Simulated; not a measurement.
# PdHgCl6Cs2, BLYP: a self-consistent calculation at fixed positions

Program: an electronic-structure code (development build), plane waves with its own PAW datasets. The cell is strained, with displaced atoms. It was generated, and needn't be a real material.

## Input

Lengths are in Å, energies in eV and positions fractional. Keys for the starting density, mixing and convergence are left out.

```yaml
crystal:
  lattice:
    - [-0.046941, 7.364057, 0.083408]
    - [7.439691, -0.046941, 0.102045]
    - [3.621722, 3.59754, -5.353976]
  atoms:
    - { symbol: Pd, position: [0.994911, 0.99762, 0.024869] }
    - { symbol: Hg, position: [0.505319, 0.476964, 0.002108] }
    - { symbol: Cl, position: [0.313029, 0.303594, 0.380455] }
    - { symbol: Cl, position: [0.685371, 0.667266, 0.608499] }
    - { symbol: Cs, position: [0.739471, 0.256435, 0.48587] }
    - { symbol: Cs, position: [0.248219, 0.742453, 0.51935] }
    - { symbol: Cl, position: [0.195338, 0.219305, 0.034022] }
    - { symbol: Cl, position: [0.232863, 0.817325, 0.99333] }
    - { symbol: Cl, position: [0.791313, 0.795897, 0.961433] }
    - { symbol: Cl, position: [0.76629, 0.220831, 0.986026] }
kpoints:
  mp_grid: { grid: [3, 3, 4], shift: [0.5, 0.5, 0.5] }
magnetization:
  spin_polarized: false
scf:
  occupations: { method: fermi_dirac, width: 0.0368 }
  lower_state_search: "off"
hamiltonian:
  pseudopotentials: { kind: paw }
  xc: blyp
basis:
  ecutwfc: 420
```

## Result

- Free energy: -38724.9319 eV per cell, -3872.4932 eV per atom (its zero depends on the PAW datasets)
- Energy extrapolated to zero smearing: -38724.9319 eV per cell
- Valence electrons: 98
- k-points at the start of the run: 18
- Spin: not polarised

Electrons near each atom are the smooth valence density's integral over a sphere (radii in Å: Pd 1.40, Hg 1.40, Cl 1.28, Cs 1.40). The spheres may overlap, only waves up to 11 Å⁻¹ are summed, and the values aren't ionic charges.

| Atom | Electrons |
|---|---|
| Pd 1 | 17.40 |
| Hg 2 | 19.06 |
| Cl 3 | 6.51 |
| Cl 4 | 6.40 |
| Cs 5 | 6.67 |
| Cs 6 | 6.67 |
| Cl 7 | 6.30 |
| Cl 8 | 6.29 |
| Cl 9 | 6.20 |
| Cl 10 | 6.25 |

Long-wave Fourier components of the smooth valence density, as its integral over the cell times exp(-iG·r), in electrons:

| h k l | d, Å | Re | Im |
|---|---|---|---|
| 0 1 0 | 6.222 | -0.42 | -3.29 |
| 1 0 0 | 6.164 | -1.71 | 1.24 |
| 0 1 1 | 6.064 | -1.69 | -5.12 |
| 1 0 1 | 6.035 | -1.72 | -1.12 |
| 0 0 1 | 5.444 | 34.1 | -1.82 |
| 1 -1 0 | 5.267 | 32.0 | -4.36 |
| 1 1 1 | 5.198 | 31.2 | 0.45 |
| 1 1 0 | 3.828 | 31.7 | 1.01 |
| 1 -1 1 | 3.792 | 30.0 | -4.77 |
| 1 -1 -1 | 3.779 | 29.6 | 1.41 |
| 0 2 1 | 3.719 | 28.3 | 6.07 |
| 1 1 2 | 3.695 | 27.8 | -3.52 |
| 2 0 1 | 3.681 | 27.5 | -2.91 |
| 0 1 -1 | 3.298 | 13.0 | -0.20 |

This state isn't known to be the ground state.
